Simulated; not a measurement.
# YOs2Si2, LDA: a self-consistent calculation at fixed positions

Program: an electronic-structure code (development build), plane waves with its own PAW datasets. The cell is strained, with displaced atoms. It was generated, and needn't be a real material.

## Input

Lengths are in Å, energies in eV and positions fractional. Keys for the starting density, mixing and convergence are left out.

```yaml
crystal:
  lattice:
    - [0.022532, 4.218386, -0.007094]
    - [4.250794, 0.022532, 0.012687]
    - [2.121798, 2.12877, -5.001255]
  atoms:
    - { symbol: "Y", position: [0.985212, 0.040422, 0.998913] }
    - { symbol: Os, position: [0.719053, 0.266014, 0.488824] }
    - { symbol: Os, position: [0.267836, 0.8146, 0.456667] }
    - { symbol: Si, position: [0.363566, 0.388618, 0.27391] }
    - { symbol: Si, position: [0.599126, 0.575621, 0.780798] }
kpoints:
  mp_grid: { grid: [5, 5, 4], shift: [0.5, 0.0, 0.5] }
magnetization:
  spin_polarized: false
scf:
  occupations: { method: fermi_dirac }
  lower_state_search: "off"
hamiltonian:
  pseudopotentials: { kind: paw }
  xc: lda
basis:
  ecutwfc: 420
```

## Result

- Free energy: -27201.8738 eV per cell, -5440.3748 eV per atom (its zero depends on the PAW datasets)
- Energy extrapolated to zero smearing: -27201.8181 eV per cell
- Valence electrons: 51
- k-points at the start of the run: 50
- Spin: not polarised

Electrons near each atom are the smooth valence density's integral over a sphere (radii in Å: Y 1.40, Os 1.40, Si 1.40). The spheres may overlap, only waves up to 11 Å⁻¹ are summed, and the values aren't ionic charges.

| Atom | Electrons |
|---|---|
| Y 1 | 8.84 |
| Os 2 | 15.02 |
| Os 3 | 15.00 |
| Si 4 | 4.35 |
| Si 5 | 3.54 |

Long-wave Fourier components of the smooth valence density, as its integral over the cell times exp(-iG·r), in electrons:

| h k l | d, Å | Re | Im |
|---|---|---|---|
| 0 0 1 | 5.004 | -17.3 | -4.42 |
| 0 1 0 | 3.921 | 6.81 | -2.97 |
| 0 1 1 | 3.904 | 3.28 | -1.44 |
| 1 0 1 | 3.892 | 5.29 | 1.08 |
| 1 0 0 | 3.882 | 0.46 | 0.15 |
| 1 1 1 | 3.010 | -10.6 | 0.05 |
| 1 -1 0 | 2.978 | -10.3 | -3.55 |
| 0 1 -1 | 2.632 | 1.41 | 0.72 |
| 1 0 2 | 2.621 | 6.02 | 0.52 |
| 0 1 2 | 2.617 | 4.56 | -1.35 |
| 1 0 -1 | 2.612 | 9.11 | 0.10 |
| 1 1 0 | 2.582 | 18.7 | -3.68 |
| 1 1 2 | 2.577 | 19.0 | 1.35 |
| 1 -1 1 | 2.567 | 17.6 | 8.21 |

This state isn't known to be the ground state.
